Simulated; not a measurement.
# HoClO4Sb, a composed functional: a self-consistent calculation at fixed positions

Program: an electronic-structure code (development build), plane waves with its own PAW datasets. The cell is a crystal's, with a point defect. It was generated, and needn't be a real material.

## Input

Lengths are in Å, energies in eV and positions fractional. Keys for the starting density, mixing and convergence are left out.

```yaml
crystal:
  lattice:
    - [3.821001, -0.00296, -0.001576]
    - [-0.00296, 3.813247, -0.003751]
    - [-0.003639, -0.008657, 8.810443]
  atoms:
    - { symbol: Ho, position: [0.005293, 0.050339, 0.991896] }
    - { symbol: Cl, position: [0.981651, 0.977966, 0.494785] }
    - { symbol: O, position: [0.488436, 0.977666, 0.858068] }
    - { symbol: O, position: [0.970915, 0.523179, 0.853191] }
    - { symbol: O, position: [0.509873, 0.000883, 0.158064] }
    - { symbol: O, position: [0.994957, 0.486255, 0.144973] }
    - { symbol: Sb, position: [0.51058, 0.470485, 0.71068] }
kpoints:
  mp_grid: { grid: [5, 5, 2], shift: [0.5, 0.0, 0.5] }
magnetization:
  spin_polarized: false
scf:
  occupations: { method: fermi_dirac }
  lower_state_search: standard
hamiltonian:
  pseudopotentials: { kind: paw }
  xc: { exchange: r2scan, correlation: pbesol }
basis:
  ecutwfc: 500
```

## Result

- Free energy: -21211.1213 eV per cell, -3030.1602 eV per atom (its zero depends on the PAW datasets)
- Energy extrapolated to zero smearing: -21210.9738 eV per cell
- Valence electrons: 67
- k-points at the start of the run: 25
- Spin: not polarised

Electrons near each atom are the smooth valence density's integral over a sphere (radii in Å: Ho 1.40, Cl 1.28, O 0.95, Sb 1.40). The spheres may overlap, only waves up to 11 Å⁻¹ are summed, and the values aren't ionic charges.

| Atom | Electrons |
|---|---|
| Ho 1 | 18.98 |
| Cl 2 | 6.07 |
| O 3 | 5.70 |
| O 4 | 5.71 |
| O 5 | 5.29 |
| O 6 | 5.37 |
| Sb 7 | 12.68 |

Long-wave Fourier components of the smooth valence density, as its integral over the cell times exp(-iG·r), in electrons:

| h k l | d, Å | Re | Im |
|---|---|---|---|
| 0 0 1 | 8.810 | 23.5 | 13.7 |
| 0 0 2 | 4.405 | 5.70 | -2.75 |
| 1 0 0 | 3.821 | 9.74 | 1.71 |
| 0 1 0 | 3.813 | 9.15 | -5.07 |
| 1 0 -1 | 3.507 | 13.8 | 7.94 |
| 1 0 1 | 3.505 | 12.5 | -9.03 |
| 0 1 -1 | 3.502 | 11.5 | 4.79 |
| 0 1 1 | 3.497 | 12.5 | -13.1 |
| 0 0 3 | 2.937 | -0.73 | -3.28 |
| 1 0 -2 | 2.888 | 23.9 | -5.98 |
| 0 1 -2 | 2.886 | 24.5 | -8.16 |
| 1 0 2 | 2.885 | 24.3 | 4.36 |
| 0 1 2 | 2.880 | 20.6 | 3.29 |
| 1 -1 0 | 2.701 | 6.33 | 0.81 |

This state isn't known to be the ground state.
